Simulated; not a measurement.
# K2Ga14, r2SCAN: a self-consistent calculation at fixed positions

Program: an electronic-structure code (development build), plane waves with its own PAW datasets. The cell is a known structure type with other elements put in, then strained and with its atoms displaced. It was generated, and needn't be a real material.

## Input

Lengths are in Å, energies in eV and positions fractional. Keys for the starting density, mixing and convergence are left out.

```yaml
crystal:
  lattice:
    - [6.597139, -0.044489, 0.071195]
    - [-3.337098, 5.82641, -0.00468]
    - [-3.208728, 2.008454, 9.714657]
  atoms:
    - { symbol: K, position: [0.189256, 0.776712, 0.60133] }
    - { symbol: K, position: [0.800087, 0.21334, 0.410743] }
    - { symbol: Ga, position: [0.197613, 0.846011, 0.930943] }
    - { symbol: Ga, position: [0.188549, 0.445613, 0.947171] }
    - { symbol: Ga, position: [0.591893, 0.823655, 0.932657] }
    - { symbol: Ga, position: [0.804907, 0.166795, 0.052372] }
    - { symbol: Ga, position: [0.433999, 0.200316, 0.05446] }
    - { symbol: Ga, position: [0.798094, 0.556586, 0.053445] }
    - { symbol: Ga, position: [0.472048, 0.575454, 0.353441] }
    - { symbol: Ga, position: [0.537778, 0.415586, 0.631444] }
    - { symbol: Ga, position: [0.19532, 0.795293, 0.23523] }
    - { symbol: Ga, position: [0.213679, 0.224138, 0.241093] }
    - { symbol: Ga, position: [0.77955, 0.766674, 0.247115] }
    - { symbol: Ga, position: [0.800008, 0.249522, 0.763807] }
    - { symbol: Ga, position: [0.22945, 0.20463, 0.792691] }
    - { symbol: Ga, position: [0.786648, 0.821499, 0.744905] }
kpoints:
  mp_grid: { grid: [3, 3, 2], shift: [0.5, 0.0, 0.5] }
magnetization:
  spin_polarized: false
scf:
  occupations: { method: gaussian, width: 0.1004 }
  lower_state_search: "off"
hamiltonian:
  pseudopotentials: { kind: paw }
  xc: r2scan
basis:
  ecutwfc: 500
```

## Result

- Free energy: -56149.2383 eV per cell, -3509.3274 eV per atom (its zero depends on the PAW datasets)
- Energy extrapolated to zero smearing: -56149.2253 eV per cell
- Valence electrons: 200
- k-points at the start of the run: 9
- Spin: not polarised

Electrons near each atom are the smooth valence density's integral over a sphere (radii in Å: K 1.40, Ga 1.40). The spheres may overlap, only waves up to 11 Å⁻¹ are summed, and the values aren't ionic charges.

| Atom | Electrons |
|---|---|
| K 1 | 7.83 |
| K 2 | 7.83 |
| Ga 3 | 12.15 |
| Ga 4 | 12.10 |
| Ga 5 | 12.15 |
| Ga 6 | 12.11 |
| Ga 7 | 12.22 |
| Ga 8 | 12.06 |
| Ga 9 | 12.15 |
| Ga 10 | 11.98 |
| Ga 11 | 11.89 |
| Ga 12 | 11.88 |
| Ga 13 | 12.09 |
| Ga 14 | 11.98 |
| Ga 15 | 12.10 |
| Ga 16 | 11.86 |

Long-wave Fourier components of the smooth valence density, as its integral over the cell times exp(-iG·r), in electrons:

| h k l | d, Å | Re | Im |
|---|---|---|---|
| 0 0 1 | 9.738 | 46.1 | 1.44 |
| 0 1 0 | 5.681 | -3.54 | -2.51 |
| 1 -1 -1 | 5.644 | -5.26 | 4.43 |
| 1 0 0 | 5.621 | -6.22 | 2.76 |
| 0 1 1 | 5.414 | 21.4 | 0.09 |
| 1 -1 0 | 5.390 | 18.7 | -4.10 |
| 1 0 -1 | 5.269 | 13.9 | -3.23 |
| 0 0 2 | 4.869 | -14.3 | 5.32 |
| 1 0 1 | 4.547 | 0.43 | -2.34 |
| 0 1 -1 | 4.520 | -0.29 | -8.21 |
| 1 -1 -2 | 4.497 | 0.00 | -1.52 |
| 0 1 2 | 4.140 | -21.5 | -1.61 |
| 1 -1 1 | 4.133 | -14.5 | -4.38 |
| 1 0 -2 | 4.033 | -25.9 | 1.56 |

This state isn't known to be the ground state.
